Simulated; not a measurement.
# Ge4F8, PBE: a self-consistent calculation at fixed positions

Program: an electronic-structure code (development build), plane waves with its own PAW datasets. The cell is a crystal's, with a point defect. It was generated, and needn't be a real material.

## Input

Lengths are in Å, energies in eV and positions fractional. Keys for the starting density, mixing and convergence are left out.

```yaml
crystal:
  lattice:
    - [4.615069, -0.015037, -0.00619]
    - [-0.016566, 5.081314, -0.014853]
    - [-0.01099, -0.023935, 8.165326]
  atoms:
    - { symbol: Ge, position: [0.228544, 0.010978, 0.138438] }
    - { symbol: Ge, position: [0.281418, 0.019619, 0.631372] }
    - { symbol: Ge, position: [0.730239, 0.491117, 0.874552] }
    - { symbol: F, position: [0.785308, 0.50919, 0.374501] }
    - { symbol: F, position: [0.957455, 0.085575, 0.97802] }
    - { symbol: F, position: [0.542399, 0.917929, 0.479116] }
    - { symbol: F, position: [0.474739, 0.446281, 0.025006] }
    - { symbol: F, position: [0.028353, 0.591642, 0.505026] }
    - { symbol: F, position: [0.062072, 0.242658, 0.273897] }
    - { symbol: Ge, position: [0.430187, 0.749744, 0.775671] }
    - { symbol: F, position: [0.554853, 0.252987, 0.728297] }
    - { symbol: F, position: [0.937974, 0.742, 0.213446] }
kpoints:
  mp_grid: { grid: [4, 4, 3], shift: [0.5, 0.0, 0.5] }
magnetization:
  spin_polarized: false
scf:
  occupations: { method: fermi_dirac }
  lower_state_search: "off"
hamiltonian:
  pseudopotentials: { kind: paw }
  xc: pbe
total_charge: 1
basis:
  ecutwfc: 420
```

## Result

- Free energy: -23636.3918 eV per cell, -1969.6993 eV per atom (its zero depends on the PAW datasets)
- Energy extrapolated to zero smearing: -23636.2848 eV per cell
- Valence electrons: 111
- k-points at the start of the run: 24
- Spin: not polarised

Electrons near each atom are the smooth valence density's integral over a sphere (radii in Å: Ge 1.40, F 0.96). The spheres may overlap, only waves up to 11 Å⁻¹ are summed, and the values aren't ionic charges.

| Atom | Electrons |
|---|---|
| Ge 1 | 13.25 |
| Ge 2 | 13.69 |
| Ge 3 | 13.77 |
| F 4 | 6.43 |
| F 5 | 6.68 |
| F 6 | 6.64 |
| F 7 | 6.73 |
| F 8 | 6.49 |
| F 9 | 6.66 |
| Ge 10 | 13.38 |
| F 11 | 6.75 |
| F 12 | 6.59 |

Long-wave Fourier components of the smooth valence density, as its integral over the cell times exp(-iG·r), in electrons:

| h k l | d, Å | Re | Im |
|---|---|---|---|
| 0 0 1 | 8.165 | 5.54 | 9.24 |
| 0 1 0 | 5.081 | 4.86 | 4.23 |
| 1 0 0 | 4.615 | -5.36 | -6.61 |
| 0 1 -1 | 4.325 | -1.05 | -3.54 |
| 0 1 1 | 4.303 | -8.25 | -9.96 |
| 0 0 2 | 4.083 | -6.92 | -2.75 |
| 1 0 -1 | 4.022 | 1.35 | 32.1 |
| 1 0 1 | 4.013 | -1.49 | -24.6 |
| 1 -1 0 | 3.427 | -0.36 | -27.0 |
| 1 1 0 | 3.405 | 0.68 | -35.6 |
| 0 1 -2 | 3.192 | -0.07 | 27.6 |
| 0 1 2 | 3.174 | -4.84 | -32.3 |
| 1 -1 1 | 3.163 | 20.1 | -12.2 |
| 1 -1 -1 | 3.158 | 21.3 | 9.64 |

This state isn't known to be the ground state.
